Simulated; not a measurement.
# V2Pd6Se8K2H8Rb4, r2SCAN: a self-consistent calculation at fixed positions

Program: an electronic-structure code (development build), plane waves with its own PAW datasets. The cell is a stack of two films. It was generated, and needn't be a real material.

## Input

Lengths are in Å, energies in eV and positions fractional. Keys for the starting density, mixing and convergence are left out.

```yaml
crystal:
  lattice:
    - [5.803355, 0.019647, 0.029426]
    - [-1.390662, 9.095119, -0.153779]
    - [0.072061, -0.23051, 14.613658]
  atoms:
    - { symbol: V, position: [0.668729, 0.767061, 0.211048] }
    - { symbol: V, position: [0.888463, 0.218073, 0.489882] }
    - { symbol: Pd, position: [0.171286, 0.764932, 0.218905] }
    - { symbol: Pd, position: [0.411188, 0.200538, 0.48494] }
    - { symbol: Pd, position: [0.764693, 0.980069, 0.066855] }
    - { symbol: Pd, position: [0.766595, 0.98417, 0.347279] }
    - { symbol: Se, position: [0.01058, 0.978259, 0.208751] }
    - { symbol: Se, position: [0.058805, 0.993947, 0.486788] }
    - { symbol: Se, position: [0.433099, 0.759021, 0.068536] }
    - { symbol: Se, position: [0.660967, 0.212079, 0.070342] }
    - { symbol: Se, position: [0.440423, 0.749479, 0.342831] }
    - { symbol: Se, position: [0.659832, 0.207888, 0.348659] }
    - { symbol: Se, position: [0.792681, 0.553278, 0.207473] }
    - { symbol: Se, position: [0.227627, 0.409053, 0.488625] }
    - { symbol: K, position: [0.21825, 0.356845, 0.209165] }
    - { symbol: K, position: [0.84195, 0.612482, 0.484943] }
    - { symbol: Pd, position: [0.434172, 0.139721, 0.726118] }
    - { symbol: Pd, position: [0.90877, 0.640175, 0.933357] }
    - { symbol: H, position: [0.618228, 0.142027, 0.805694] }
    - { symbol: H, position: [0.129704, 0.645507, 0.850172] }
    - { symbol: H, position: [0.222499, 0.146187, 0.646654] }
    - { symbol: H, position: [0.71721, 0.646602, 0.609418] }
    - { symbol: H, position: [0.418864, 0.329983, 0.723045] }
    - { symbol: H, position: [0.909812, 0.846808, 0.931529] }
    - { symbol: H, position: [0.925824, 0.44147, 0.932272] }
    - { symbol: H, position: [0.414083, 0.941807, 0.732468] }
    - { symbol: Rb, position: [0.924574, 0.398024, 0.725813] }
    - { symbol: Rb, position: [0.913745, 0.890148, 0.724693] }
    - { symbol: Rb, position: [0.417303, 0.390702, 0.928452] }
    - { symbol: Rb, position: [0.423027, 0.898826, 0.929297] }
kpoints:
  mp_grid: { grid: [3, 2, 2], shift: [0.5, 0.5, 0.5] }
magnetization:
  spin_polarized: false
scf:
  occupations: { method: fermi_dirac }
  lower_state_search: "off"
hamiltonian:
  pseudopotentials: { kind: paw }
  xc: r2scan
basis:
  ecutwfc: 500
```

## Result

- Free energy: -107903.2825 eV per cell, -3596.7761 eV per atom (its zero depends on the PAW datasets)
- Energy extrapolated to zero smearing: -107903.0580 eV per cell
- Valence electrons: 324
- k-points at the start of the run: 6
- Spin: not polarised

Electrons near each atom are the smooth valence density's integral over a sphere (radii in Å: V 1.40, Pd 1.40, Se 1.40, K 1.40, H 0.66, Rb 1.40). The spheres may overlap, only waves up to 11 Å⁻¹ are summed, and the values aren't ionic charges.

| Atom | Electrons |
|---|---|
| V 1 | 12.45 |
| V 2 | 12.00 |
| Pd 3 | 17.40 |
| Pd 4 | 17.34 |
| Pd 5 | 17.33 |
| Pd 6 | 17.47 |
| Se 7 | 15.20 |
| Se 8 | 15.01 |
| Se 9 | 15.17 |
| Se 10 | 15.02 |
| Se 11 | 15.12 |
| Se 12 | 15.26 |
| Se 13 | 15.11 |
| Se 14 | 15.12 |
| K 15 | 7.79 |
| K 16 | 7.90 |
| Pd 17 | 17.49 |
| Pd 18 | 17.15 |
| H 19 | 0.70 |
| H 20 | 0.59 |
| H 21 | 0.64 |
| H 22 | 0.62 |
| H 23 | 0.62 |
| H 24 | 0.60 |
| H 25 | 0.60 |
| H 26 | 0.62 |
| Rb 27 | 7.46 |
| Rb 28 | 7.46 |
| Rb 29 | 7.47 |
| Rb 30 | 7.65 |

Long-wave Fourier components of the smooth valence density, as its integral over the cell times exp(-iG·r), in electrons:

| h k l | d, Å | Re | Im |
|---|---|---|---|
| 0 0 1 | 14.607 | -9.21 | -79.7 |
| 0 1 0 | 9.096 | 44.8 | 4.03 |
| 0 1 -1 | 7.835 | -45.6 | 69.6 |
| 0 1 1 | 7.613 | 28.6 | 33.6 |
| 0 0 2 | 7.304 | 9.21 | 3.19 |
| 0 1 -2 | 5.786 | -9.35 | -26.6 |
| 1 0 0 | 5.740 | -4.18 | 34.2 |
| 0 1 2 | 5.608 | -2.96 | -37.6 |
| 1 0 1 | 5.351 | 14.9 | 23.3 |
| 1 0 -1 | 5.333 | -38.6 | 25.7 |
| 1 -1 0 | 5.214 | -4.86 | -4.49 |
| 1 -1 1 | 4.947 | 14.2 | -3.98 |
| 1 -1 -1 | 4.875 | -59.5 | -0.34 |
| 0 0 3 | 4.869 | -23.9 | -18.1 |

This state isn't known to be the ground state.
